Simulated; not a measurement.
# Ca2Sr2Te2, r2SCAN: a self-consistent calculation at fixed positions

Program: an electronic-structure code (development build), plane waves with its own PAW datasets. The cell is a known structure type with other elements put in, at an estimated volume. It was generated, and needn't be a real material.

## Input

Lengths are in Å, energies in eV and positions fractional. Keys for the starting density, mixing and convergence are left out.

```yaml
crystal:
  lattice:
    - [2.485026, 4.304191, 0.0]
    - [-2.485026, 4.304191, 0.0]
    - [0.0, 0.0, 9.250765]
  atoms:
    - { symbol: Ca, position: [0.0, 0.0, 0.0] }
    - { symbol: Ca, position: [0.0, 0.0, 0.5] }
    - { symbol: Sr, position: [0.3333, 0.3334, 0.25] }
    - { symbol: Sr, position: [0.6666, 0.6667, 0.75] }
    - { symbol: Te, position: [0.3333, 0.3334, 0.75] }
    - { symbol: Te, position: [0.6666, 0.6667, 0.25] }
kpoints:
  mp_grid: { grid: [4, 4, 2], shift: [0.0, 0.0, 0.5] }
magnetization:
  spin_polarized: false
scf:
  occupations: { method: fermi_dirac }
  lower_state_search: "off"
hamiltonian:
  pseudopotentials: { kind: paw }
  xc: r2scan
basis:
  ecutwfc: 500
```

## Result

- Free energy: -24745.3969 eV per cell, -4124.2328 eV per atom (its zero depends on the PAW datasets)
- Energy extrapolated to zero smearing: -24745.3053 eV per cell
- Valence electrons: 72
- k-points at the start of the run: 7
- Spin: not polarised

Electrons near each atom are the smooth valence density's integral over a sphere (radii in Å: Ca 1.40, Sr 1.40, Te 1.40). The spheres may overlap, only waves up to 11 Å⁻¹ are summed, and the values aren't ionic charges.

| Atom | Electrons |
|---|---|
| Ca 1 | 8.35 |
| Ca 2 | 8.35 |
| Sr 3 | 8.27 |
| Sr 4 | 8.27 |
| Te 5 | 14.29 |
| Te 6 | 14.29 |

Long-wave Fourier components of the smooth valence density, as its integral over the cell times exp(-iG·r), in electrons:

| h k l | d, Å | Re | Im |
|---|---|---|---|
| 0 0 2 | 4.625 | -24.0 | 0.00 |
| 0 1 0 | 4.304 | -4.56 | 0.01 |
| 1 0 0 | 4.304 | -4.56 | -0.01 |
| 1 1 0 | 4.304 | -4.55 | 0.00 |
| 0 1 1 | 3.902 | 9.48 | 0.00 |
| 0 1 -1 | 3.902 | -9.48 | 0.00 |
| 1 0 1 | 3.902 | 9.48 | 0.00 |
| 1 0 -1 | 3.902 | -9.48 | 0.00 |
| 1 1 1 | 3.902 | -9.48 | 0.00 |
| 1 1 -1 | 3.902 | 9.48 | 0.00 |
| 0 1 2 | 3.151 | 26.2 | 0.00 |
| 0 1 -2 | 3.151 | 26.2 | 0.00 |
| 1 0 2 | 3.151 | 26.2 | 0.00 |
| 1 0 -2 | 3.151 | 26.2 | 0.00 |

This state isn't known to be the ground state.
